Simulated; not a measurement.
# CrI2, a composed functional: a self-consistent calculation at fixed positions

Program: an electronic-structure code (development build), plane waves with its own PAW datasets. The cell is a known structure type with other elements put in, at an estimated volume. It was generated, and needn't be a real material.

## Input

Lengths are in Å, energies in eV and positions fractional. Keys for the starting density, mixing and convergence are left out.

```yaml
crystal:
  lattice:
    - [1.97205166, 3.41569334, 0.0]
    - [-1.97205166, 3.41569334, 0.0]
    - [0.0, 0.0, 6.62330526]
  atoms:
    - { symbol: Cr, position: [0.0, 0.0, 0.0] }
    - { symbol: I, position: [0.33333, 0.33334, 0.25] }
    - { symbol: I, position: [0.66667, 0.66666, 0.75] }
kpoints:
  mp_grid: { grid: [5, 5, 3], shift: [0.0, 0.0, 0.0] }
magnetization:
  spin_polarized: false
scf:
  occupations: { method: tetrahedron }
  lower_state_search: "off"
hamiltonian:
  pseudopotentials: { kind: paw }
  xc:
    exchange: { pbe: { weight: 1.0, kappa: 0.811, mu: 0.2321 } }
    correlation: pbesol
basis:
  ecutwfc: 420
```

## Result

- Free energy: -18454.5796 eV per cell, -6151.5265 eV per atom (its zero depends on the PAW datasets)
- Valence electrons: 48
- k-points at the start of the run: 12
- Spin: not polarised

Electrons near each atom are the smooth valence density's integral over a sphere (radii in Å: Cr 1.40, I 1.40). The spheres may overlap, only waves up to 11 Å⁻¹ are summed, and the values aren't ionic charges.

| Atom | Electrons |
|---|---|
| Cr 1 | 13.03 |
| I 2 | 15.12 |
| I 3 | 15.12 |

Long-wave Fourier components of the smooth valence density, as its integral over the cell times exp(-iG·r), in electrons:

| h k l | d, Å | Re | Im |
|---|---|---|---|
| 0 0 1 | 6.623 | 12.7 | 0.00 |
| 0 1 0 | 3.416 | -1.05 | 0.00 |
| 1 0 0 | 3.416 | -1.05 | 0.00 |
| 1 1 0 | 3.416 | -1.05 | 0.00 |
| 0 0 2 | 3.312 | -12.0 | 0.00 |
| 0 1 1 | 3.036 | -8.26 | 0.00 |
| 0 1 -1 | 3.036 | 27.1 | 0.00 |
| 1 0 1 | 3.036 | -8.26 | 0.00 |
| 1 0 -1 | 3.036 | 27.1 | 0.00 |
| 1 1 1 | 3.036 | 27.1 | 0.00 |
| 1 1 -1 | 3.036 | -8.26 | 0.00 |
| 0 1 2 | 2.378 | 15.9 | 0.00 |
| 0 1 -2 | 2.378 | 15.8 | 0.00 |
| 1 0 2 | 2.378 | 15.9 | 0.00 |

This state isn't known to be the ground state.
